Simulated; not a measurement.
# CuSe, HSE06: a self-consistent calculation at fixed positions

Program: an electronic-structure code (development build), plane waves with its own PAW datasets. The cell is a known structure type with other elements put in, then strained and with its atoms displaced. It was generated, and needn't be a real material.

## Input

Lengths are in Å, energies in eV and positions fractional. Keys for the starting density, mixing and convergence are left out.

```yaml
crystal:
  lattice:
    - [0.025126, 2.784717, 2.641377]
    - [2.693911, 0.0116, 2.654903]
    - [2.765536, 2.869868, -0.060025]
  atoms:
    - { symbol: Cu, position: [0.983391, 0.998146, 0.014793], spin: 1.0 }
    - { symbol: Se, position: [0.222218, 0.255809, 0.262721], spin: 0.0 }
kpoints:
  mp_grid: { grid: [4, 4, 3], shift: [0, 0, 0] }
magnetization:
  spin_polarized: true
scf:
  occupations: { method: fermi_dirac }
hamiltonian:
  pseudopotentials: { kind: paw }
  xc: hse06
basis:
  ecutwfc: 420
```

## Result

The hybrid ran on the mesh above. Its free energy and density were then corrected to a 6×6×6 mesh, by adding the change that a PBE run showed between the two meshes.

- Free energy: -12094.8402 eV per cell, -6047.4201 eV per atom (its zero depends on the PAW datasets)
- Valence electrons: 35
- k-points at the start of the run: 26
- Spin: collinear
- Total spin moment of the cell: about -0.1 μB

Electrons near each atom are the smooth valence density's integral over a sphere (radii in Å: Cu 1.40, Se 1.40). The spheres may overlap, only waves up to 11 Å⁻¹ are summed, and the values aren't ionic charges. The spin moments are the program's own, from other spheres that don't overlap.

| Atom | Electrons | Spin moment, μB |
|---|---|---|
| Cu 1 | 18.70 | -0.04 |
| Se 2 | 15.09 | -0.04 |

Long-wave Fourier components of the smooth valence density, as the integral over the cell of the density times exp(-iG·r), in electrons:

| h k l | d, Å | Re | Im |
|---|---|---|---|
| 0 0 1 | 3.243 | 14.1 | -12.7 |
| 1 1 1 | 3.149 | 14.2 | 11.5 |
| 0 1 0 | 3.133 | 14.4 | -10.9 |
| 1 0 0 | 3.115 | 16.6 | -9.38 |
| 1 0 1 | 2.819 | 3.80 | -0.83 |
| 0 1 1 | 2.716 | 3.79 | 0.04 |
| 1 1 0 | 2.677 | 3.78 | 0.23 |
| 1 1 2 | 1.991 | 19.1 | -0.97 |
| 0 1 -1 | 1.967 | 18.8 | 1.52 |
| 1 -1 0 | 1.923 | 18.3 | 2.59 |
| 1 0 -1 | 1.923 | 18.1 | 4.06 |
| 2 1 1 | 1.916 | 18.2 | 3.12 |
| 1 2 1 | 1.891 | 18.3 | 0.54 |
| 1 0 2 | 1.718 | 9.85 | 5.75 |

This state isn't known to be the ground state. The atoms' spin moments are those before the correction to the finer mesh.
